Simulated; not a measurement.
# TiRb2Cl6, PBE: a self-consistent calculation at fixed positions

Program: an electronic-structure code (development build), plane waves with its own PAW datasets. The cell is a slab in vacuum. It was generated, and needn't be a real material.

## Input

Lengths are in Å, energies in eV and positions fractional. Keys for the starting density, mixing and convergence are left out.

```yaml
crystal:
  lattice:
    - [7.260556, 0.0, 0.0]
    - [-3.498847, 6.341947, 0.0]
    - [0.0, 0.0, 17.99090158]
  atoms:
    - { symbol: Ti, position: [0.812085, 0.142105, 0.49919772] }
    - { symbol: Rb, position: [0.491182, 0.505618, 0.57012229] }
    - { symbol: Rb, position: [0.153595, 0.804324, 0.42376679] }
    - { symbol: Cl, position: [0.947565, 0.998199, 0.5816769] }
    - { symbol: Cl, position: [0.104506, 0.314896, 0.42213932] }
    - { symbol: Cl, position: [0.648674, 0.284547, 0.43107087] }
    - { symbol: Cl, position: [0.510954, 0.014189, 0.57435851] }
    - { symbol: Cl, position: [0.951549, 0.447876, 0.57759628] }
    - { symbol: Cl, position: [0.658285, 0.858631, 0.4183231] }
kpoints:
  mp_grid: { grid: [3, 3, 1], shift: [0.0, 0.0, 0.0] }
magnetization:
  spin_polarized: false
scf:
  occupations: { method: fermi_dirac }
hamiltonian:
  pseudopotentials: { kind: paw }
  xc: pbe
basis:
  ecutwfc: 420
efield:
  axis: 3
  dipole_correction: true
  amplitude: -0.151
```

## Result

- Free energy: -15527.1865 eV per cell, -1725.2429 eV per atom (its zero depends on the PAW datasets)
- Energy extrapolated to zero smearing: -15527.1865 eV per cell
- Valence electrons: 72
- k-points at the start of the run: 5
- Spin: not polarised

Electrons near each atom are the smooth valence density's integral over a sphere (radii in Å: Ti 1.40, Rb 1.40, Cl 1.28). The spheres may overlap, only waves up to 11 Å⁻¹ are summed, and the values aren't ionic charges.

| Atom | Electrons |
|---|---|
| Ti 1 | 11.17 |
| Rb 2 | 7.43 |
| Rb 3 | 7.42 |
| Cl 4 | 6.23 |
| Cl 5 | 6.23 |
| Cl 6 | 6.26 |
| Cl 7 | 6.24 |
| Cl 8 | 6.22 |
| Cl 9 | 6.23 |

Long-wave Fourier components of the smooth valence density, as its integral over the cell times exp(-iG·r), in electrons:

| h k l | d, Å | Re | Im |
|---|---|---|---|
| 0 0 1 | 17.991 | -63.9 | -0.09 |
| 0 0 2 | 8.995 | 43.0 | 0.14 |
| 1 0 0 | 6.357 | 4.23 | 13.8 |
| 0 1 0 | 6.342 | 8.19 | -10.3 |
| 1 -1 0 | 6.245 | -9.11 | 12.9 |
| 0 0 3 | 5.997 | -17.1 | -0.14 |
| 1 0 1 | 5.994 | -5.42 | -14.2 |
| 1 0 -1 | 5.994 | -2.20 | -11.9 |
| 0 1 1 | 5.981 | -6.42 | 8.77 |
| 0 1 -1 | 5.981 | -8.79 | 11.3 |
| 1 -1 1 | 5.899 | 8.47 | -9.85 |
| 1 -1 -1 | 5.899 | 8.66 | -14.0 |
| 1 0 2 | 5.192 | 5.42 | 13.2 |
| 1 0 -2 | 5.192 | 0.13 | 8.98 |

This state isn't known to be the ground state.
